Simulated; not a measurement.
# Se4Cs2Fe2, PBE: a self-consistent calculation at fixed positions

Program: an electronic-structure code (development build), plane waves with its own PAW datasets. The cell is a known structure type with other elements put in, then strained and with its atoms displaced. It was generated, and needn't be a real material.

## Input

Lengths are in Å, energies in eV and positions fractional. Keys for the starting density, mixing and convergence are left out.

```yaml
crystal:
  lattice:
    - [-0.012556, -0.053833, 5.619513]
    - [7.09613, -0.218679, -0.016517]
    - [3.371548, 6.206351, -2.877211]
  atoms:
    - { symbol: Se, position: [0.090193, 0.28979, 0.008011] }
    - { symbol: Se, position: [0.96573, 0.737198, 0.007634] }
    - { symbol: Cs, position: [0.356484, 0.676357, 0.644387] }
    - { symbol: Cs, position: [0.674987, 0.363908, 0.347598] }
    - { symbol: Fe, position: [0.239251, 0.975193, 0.995136] }
    - { symbol: Fe, position: [0.788604, 0.983642, 0.014155] }
    - { symbol: Se, position: [0.646553, 0.837151, 0.270362] }
    - { symbol: Se, position: [0.357718, 0.167617, 0.726522] }
kpoints:
  mp_grid: { grid: [4, 3, 3], shift: [0.0, 0.5, 0.0] }
magnetization:
  spin_polarized: false
scf:
  occupations: { method: fermi_dirac }
  lower_state_search: "off"
hamiltonian:
  pseudopotentials: { kind: paw }
  xc: pbe
basis:
  ecutwfc: 420
```

## Result

- Free energy: -42182.3324 eV per cell, -5272.7915 eV per atom (its zero depends on the PAW datasets)
- Energy extrapolated to zero smearing: -42182.1853 eV per cell
- Valence electrons: 114
- k-points at the start of the run: 19
- Spin: not polarised

Electrons near each atom are the smooth valence density's integral over a sphere (radii in Å: Se 1.40, Cs 1.40, Fe 1.40). The spheres may overlap, only waves up to 11 Å⁻¹ are summed, and the values aren't ionic charges.

| Atom | Electrons |
|---|---|
| Se 1 | 14.89 |
| Se 2 | 15.35 |
| Cs 3 | 6.69 |
| Cs 4 | 6.70 |
| Fe 5 | 15.95 |
| Fe 6 | 16.10 |
| Se 7 | 15.20 |
| Se 8 | 15.07 |

Long-wave Fourier components of the smooth valence density, as its integral over the cell times exp(-iG·r), in electrons:

| h k l | d, Å | Re | Im |
|---|---|---|---|
| 0 1 0 | 6.336 | 31.7 | 4.78 |
| 0 0 1 | 6.279 | 46.2 | -2.51 |
| 0 1 1 | 6.019 | 42.2 | 3.78 |
| 1 0 -1 | 5.166 | 4.68 | -2.44 |
| 1 0 0 | 5.093 | 6.17 | -4.04 |
| 1 -1 -1 | 4.414 | -7.86 | -0.21 |
| 1 1 0 | 4.391 | -24.7 | 2.13 |
| 0 1 -1 | 3.703 | 6.65 | 3.47 |
| 1 1 -1 | 3.690 | -7.77 | 3.90 |
| 1 -1 0 | 3.650 | 14.2 | -1.28 |
| 1 -1 -2 | 3.574 | -2.94 | 0.23 |
| 0 2 1 | 3.543 | 31.6 | 8.55 |
| 1 1 1 | 3.514 | -10.7 | 4.90 |
| 0 1 2 | 3.513 | 10.7 | 1.82 |

This state isn't known to be the ground state.
